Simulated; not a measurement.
# SbPr, PBE: a self-consistent calculation at fixed positions

Program: an electronic-structure code (development build), plane waves with its own PAW datasets. The cell is a known structure type with other elements put in, then strained and with its atoms displaced. It was generated, and needn't be a real material.

## Input

Lengths are in Å, energies in eV and positions fractional. Keys for the starting density, mixing and convergence are left out.

```yaml
crystal:
  lattice:
    - [0.046758, 3.219626, 3.208955]
    - [3.220174, 0.030678, 3.225034]
    - [3.242184, 3.257717, 0.008668]
  atoms:
    - { symbol: Sb, position: [0.0111, 0.956223, 0.993057] }
    - { symbol: Pr, position: [0.540225, 0.488108, 0.48697] }
kpoints:
  mp_grid: { grid: [5, 5, 5], shift: [0.0, 0.5, 0.5] }
magnetization:
  spin_polarized: true
  magnetic_field: 7.08
scf:
  occupations: { method: fermi_dirac }
hamiltonian:
  pseudopotentials: { kind: paw }
  xc: pbe
basis:
  ecutwfc: 420
```

## Result

- Free energy: -13421.2529 eV per cell, -6710.6265 eV per atom (its zero depends on the PAW datasets)
- Energy extrapolated to zero smearing: -13421.1637 eV per cell
- Valence electrons: 28
- k-points at the start of the run: 63
- Spin: collinear
- Total spin moment of the cell: about 2.0 μB

Electrons near each atom are the smooth valence density's integral over a sphere (radii in Å: Sb 1.40, Pr 1.40). The spheres may overlap, only waves up to 11 Å⁻¹ are summed, and the values aren't ionic charges. The spin moments are the program's own, from other spheres that don't overlap.

| Atom | Electrons | Spin moment, μB |
|---|---|---|
| Sb 1 | 13.26 | -0.07 |
| Pr 2 | 10.39 | 2.05 |

Long-wave Fourier components of the smooth valence density, as its integral over the cell times exp(-iG·r), in electrons:

| h k l | d, Å | Re | Im |
|---|---|---|---|
| 1 1 1 | 3.745 | 2.97 | 3.32 |
| 0 0 1 | 3.731 | 3.26 | -0.14 |
| 0 1 0 | 3.698 | 2.88 | 2.31 |
| 1 0 0 | 3.673 | 3.46 | 1.07 |
| 1 0 1 | 3.223 | 15.5 | -1.28 |
| 1 1 0 | 3.213 | 15.2 | 0.86 |
| 0 1 1 | 3.207 | 15.0 | 3.91 |
| 1 1 2 | 2.298 | 10.1 | 1.91 |
| 1 2 1 | 2.279 | 9.33 | 3.30 |
| 0 1 -1 | 2.278 | 10.0 | 1.52 |
| 2 1 1 | 2.272 | 9.88 | 0.01 |
| 1 0 -1 | 2.261 | 9.87 | -1.88 |
| 1 -1 0 | 2.249 | 9.48 | -3.34 |
| 2 1 2 | 1.954 | 3.22 | 1.89 |

This state isn't known to be the ground state. An open f shell has many self-consistent states, and a run often ends in a higher one.
